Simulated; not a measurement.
# Cd2Se2, a composed functional: a self-consistent calculation at fixed positions

Program: an electronic-structure code (development build), plane waves with its own PAW datasets. The cell is a known structure type with other elements put in, at an estimated volume. It was generated, and needn't be a real material.

## Input

Lengths are in Å, energies in eV and positions fractional. Keys for the starting density, mixing and convergence are left out.

```yaml
crystal:
  lattice:
    - [4.281399, 0.0, 0.0]
    - [-2.1407, 3.707804, 0.0]
    - [0.0, 0.0, 6.948762]
  atoms:
    - { symbol: Cd, position: [0.66667, 0.33333, 0.0] }
    - { symbol: Cd, position: [0.33334, 0.66667, 0.5] }
    - { symbol: Se, position: [0.66667, 0.33333, 0.375] }
    - { symbol: Se, position: [0.33334, 0.66667, 0.875] }
kpoints:
  mp_grid: { grid: [5, 5, 3], shift: [0.0, 0.0, 0.0] }
magnetization:
  spin_polarized: false
scf:
  occupations: { method: fermi_dirac }
  lower_state_search: "off"
hamiltonian:
  pseudopotentials: { kind: paw }
  xc: { exchange: r2scan, correlation: pbe }
basis:
  ecutwfc: 500
```

## Result

- Free energy: -27494.1542 eV per cell, -6873.5385 eV per atom (its zero depends on the PAW datasets)
- Energy extrapolated to zero smearing: -27494.1541 eV per cell
- Valence electrons: 72
- k-points at the start of the run: 10
- Spin: not polarised

Electrons near each atom are the smooth valence density's integral over a sphere (radii in Å: Cd 1.40, Se 1.40). The spheres may overlap, only waves up to 11 Å⁻¹ are summed, and the values aren't ionic charges.

| Atom | Electrons |
|---|---|
| Cd 1 | 18.75 |
| Cd 2 | 18.75 |
| Se 3 | 15.22 |
| Se 4 | 15.22 |

Long-wave Fourier components of the smooth valence density, as its integral over the cell times exp(-iG·r), in electrons:

| h k l | d, Å | Re | Im |
|---|---|---|---|
| 0 1 0 | 3.708 | -27.5 | 0.00 |
| 1 0 0 | 3.708 | -27.5 | 0.00 |
| 1 -1 0 | 3.708 | -27.5 | 0.00 |
| 0 0 2 | 3.474 | 29.3 | 23.9 |
| 0 1 1 | 3.271 | -14.1 | -10.4 |
| 0 1 -1 | 3.271 | 14.1 | -10.4 |
| 1 0 1 | 3.271 | 14.1 | 10.4 |
| 1 0 -1 | 3.271 | -14.1 | 10.4 |
| 1 -1 1 | 3.271 | -14.1 | -10.4 |
| 1 -1 -1 | 3.271 | 14.1 | -10.4 |
| 0 1 2 | 2.535 | -11.9 | -9.62 |
| 0 1 -2 | 2.535 | -11.9 | 9.62 |
| 1 0 2 | 2.535 | -11.9 | -9.62 |
| 1 0 -2 | 2.535 | -11.9 | 9.62 |

This state isn't known to be the ground state.
